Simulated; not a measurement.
# Pb2S2, a composed functional: a self-consistent calculation at fixed positions

Program: an electronic-structure code (development build), plane waves with its own PAW datasets. The cell is strained, with displaced atoms. It was generated, and needn't be a real material.

## Input

Lengths are in Å, energies in eV and positions fractional. Keys for the starting density, mixing and convergence are left out.

```yaml
crystal:
  lattice:
    - [3.002589, 3.049553, 0.024419]
    - [2.981888, -3.028563, 0.005825]
    - [1.038836, -0.033684, -12.093914]
  atoms:
    - { symbol: Pb, position: [0.776356, 0.761457, 0.355472] }
    - { symbol: Pb, position: [0.214423, 0.249413, 0.639618] }
    - { symbol: S, position: [0.272125, 0.23065, 0.429037] }
    - { symbol: S, position: [0.661888, 0.701831, 0.621591] }
kpoints:
  mp_grid: { grid: [3, 3, 1], shift: [0, 0, 0] }
magnetization:
  spin_polarized: false
scf:
  occupations: { method: fermi_dirac, width: 0.0101 }
hamiltonian:
  pseudopotentials: { kind: paw }
  xc:
    exchange: pbe
    correlation: pbe
    exx: { coeff: 0.157, omega: 0.138 }
basis:
  ecutwfc: 420
```

## Result

The hybrid ran on the mesh above. Its free energy and density were then corrected to a 4×4×2 mesh, by adding the change that a PBE run showed between the two meshes.

- Free energy: -25623.0974 eV per cell, -6405.7744 eV per atom (its zero depends on the PAW datasets)
- Valence electrons: 40
- k-points at the start of the run: 5
- Spin: not polarised

Electrons near each atom are the smooth valence density's integral over a sphere (radii in Å: Pb 1.40, S 1.32). The spheres may overlap, only waves up to 11 Å⁻¹ are summed, and the values aren't ionic charges.

| Atom | Electrons |
|---|---|
| Pb 1 | 11.72 |
| Pb 2 | 11.91 |
| S 3 | 5.22 |
| S 4 | 5.19 |

Long-wave Fourier components of the smooth valence density, as its integral over the cell times exp(-iG·r), in electrons:

| h k l | d, Å | Re | Im |
|---|---|---|---|
| 0 0 1 | 12.099 | -26.1 | 1.37 |
| 0 0 2 | 6.049 | -1.57 | -1.29 |
| 1 0 0 | 4.273 | 1.09 | -0.48 |
| 0 1 0 | 4.242 | 0.02 | -0.20 |
| 1 0 1 | 4.098 | 10.2 | 0.48 |
| 0 1 1 | 4.082 | 10.5 | -0.44 |
| 0 0 3 | 4.033 | 18.8 | -0.10 |
| 1 0 -1 | 3.963 | -10.7 | 2.00 |
| 0 1 -1 | 3.928 | -10.4 | 2.49 |
| 1 0 2 | 3.582 | -12.2 | -1.61 |
| 0 1 2 | 3.578 | -11.0 | -0.56 |
| 1 0 -2 | 3.405 | 9.69 | -3.21 |
| 0 1 -2 | 3.377 | 10.7 | -4.08 |
| 1 -1 0 | 3.039 | 20.1 | 0.93 |

This state isn't known to be the ground state.
